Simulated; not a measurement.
# Nb2N2, a composed functional: a self-consistent calculation at fixed positions

Program: an electronic-structure code (development build), plane waves with its own PAW datasets. The cell is strained, with displaced atoms. It was generated, and needn't be a real material.

## Input

Lengths are in Å, energies in eV and positions fractional. Keys for the starting density, mixing and convergence are left out.

```yaml
crystal:
  lattice:
    - [-2.179375, 4.356452, 2.177515]
    - [2.178859, -0.00053, 2.17806]
    - [2.179652, 2.179026, -0.001323]
  atoms:
    - { symbol: Nb, position: [0.250144, 0.758443, 0.489899] }
    - { symbol: Nb, position: [0.746607, 0.256261, 0.511545] }
    - { symbol: "N", position: [0.0254, 0.989395, 0.99883] }
    - { symbol: "N", position: [0.482916, 0.572957, 0.948745] }
kpoints:
  mp_grid: { grid: [4, 7, 7], shift: [0.5, 0.0, 0.0] }
magnetization:
  spin_polarized: false
scf:
  occupations: { method: gaussian, width: 0.2399 }
hamiltonian:
  pseudopotentials: { kind: paw }
  xc:
    exchange: { pbe: { weight: 1.0, kappa: 0.954, mu: 0.1394 } }
    correlation: { pbe: 1.0 }
basis:
  ecutwfc: 420
```

## Result

- Free energy: -9761.1641 eV per cell, -2440.2910 eV per atom (its zero depends on the PAW datasets)
- Energy extrapolated to zero smearing: -9761.1353 eV per cell
- Valence electrons: 36
- k-points at the start of the run: 98
- Spin: not polarised

Electrons near each atom are the smooth valence density's integral over a sphere (radii in Å: Nb 1.40, N 1.02). The spheres may overlap, only waves up to 11 Å⁻¹ are summed, and the values aren't ionic charges.

| Atom | Electrons |
|---|---|
| Nb 1 | 12.12 |
| Nb 2 | 11.76 |
| N 3 | 5.11 |
| N 4 | 5.15 |

Long-wave Fourier components of the smooth valence density, as its integral over the cell times exp(-iG·r), in electrons:

| h k l | d, Å | Re | Im |
|---|---|---|---|
| 1 0 0 | 5.031 | -0.26 | -1.14 |
| 1 0 1 | 2.628 | -0.43 | -1.71 |
| 0 1 1 | 2.628 | 0.74 | 0.58 |
| 0 1 0 | 2.628 | 0.39 | 1.56 |
| 0 0 1 | 2.517 | -5.25 | 1.01 |
| 1 -1 0 | 2.516 | -5.67 | 0.30 |
| 2 0 0 | 2.516 | -5.35 | -0.52 |
| 1 1 1 | 2.515 | -5.10 | 0.10 |
| 1 -1 -1 | 2.179 | 13.2 | 0.55 |
| 2 0 1 | 2.179 | 12.9 | 0.62 |
| 1 1 0 | 2.179 | 13.3 | -1.35 |
| 1 0 -1 | 2.000 | 0.60 | 0.13 |
| 2 -1 0 | 2.000 | 0.42 | -2.15 |
| 2 1 1 | 1.999 | -0.35 | -0.67 |

This state isn't known to be the ground state.
